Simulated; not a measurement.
# PtLu, r2SCAN: a self-consistent calculation at fixed positions

Program: an electronic-structure code (development build), plane waves with its own PAW datasets. The cell is a known structure type with other elements put in, at an estimated volume. It was generated, and needn't be a real material.

## Input

Lengths are in Å, energies in eV and positions fractional. Keys for the starting density, mixing and convergence are left out.

```yaml
crystal:
  lattice:
    - [3.450327, 0.0, 0.0]
    - [0.0, 3.450327, 0.0]
    - [0.0, 0.0, 3.450327]
  atoms:
    - { symbol: Pt, position: [0.0, 0.0, 0.0] }
    - { symbol: Lu, position: [0.5, 0.5, 0.5] }
kpoints:
  mp_grid: { grid: [5, 5, 5], shift: [0.5, 0.5, 0.5] }
magnetization:
  spin_polarized: false
scf:
  occupations: { method: fermi_dirac, width: 0.03 }
  lower_state_search: "off"
hamiltonian:
  pseudopotentials: { kind: paw }
  xc: r2scan
basis:
  ecutwfc: 500
```

## Result

- Free energy: -27283.3158 eV per cell, -13641.6579 eV per atom (its zero depends on the PAW datasets)
- Energy extrapolated to zero smearing: -27283.3153 eV per cell
- Valence electrons: 43
- k-points at the start of the run: 10
- Spin: not polarised

Electrons near each atom are the smooth valence density's integral over a sphere (radii in Å: Pt 1.40, Lu 1.40). The spheres may overlap, only waves up to 11 Å⁻¹ are summed, and the values aren't ionic charges.

| Atom | Electrons |
|---|---|
| Pt 1 | 17.03 |
| Lu 2 | 22.88 |

Long-wave Fourier components of the smooth valence density, as the integral over the cell of the density times exp(-iG·r), in electrons:

| h k l | d, Å | Re | Im |
|---|---|---|---|
| 0 0 1 | 3.450 | -6.21 | 0.00 |
| 0 1 0 | 3.450 | -6.21 | 0.00 |
| 1 0 0 | 3.450 | -6.21 | 0.00 |
| 0 1 1 | 2.440 | 23.6 | 0.00 |
| 0 1 -1 | 2.440 | 23.6 | 0.00 |
| 1 0 1 | 2.440 | 23.6 | 0.00 |
| 1 0 -1 | 2.440 | 23.6 | 0.00 |
| 1 1 0 | 2.440 | 23.6 | 0.00 |
| 1 -1 0 | 2.440 | 23.6 | 0.00 |
| 1 1 1 | 1.992 | -6.33 | 0.00 |
| 1 1 -1 | 1.992 | -6.33 | 0.00 |
| 1 -1 1 | 1.992 | -6.33 | 0.00 |
| 1 -1 -1 | 1.992 | -6.33 | 0.00 |
| 0 0 2 | 1.725 | 15.3 | 0.00 |

This state isn't known to be the ground state.
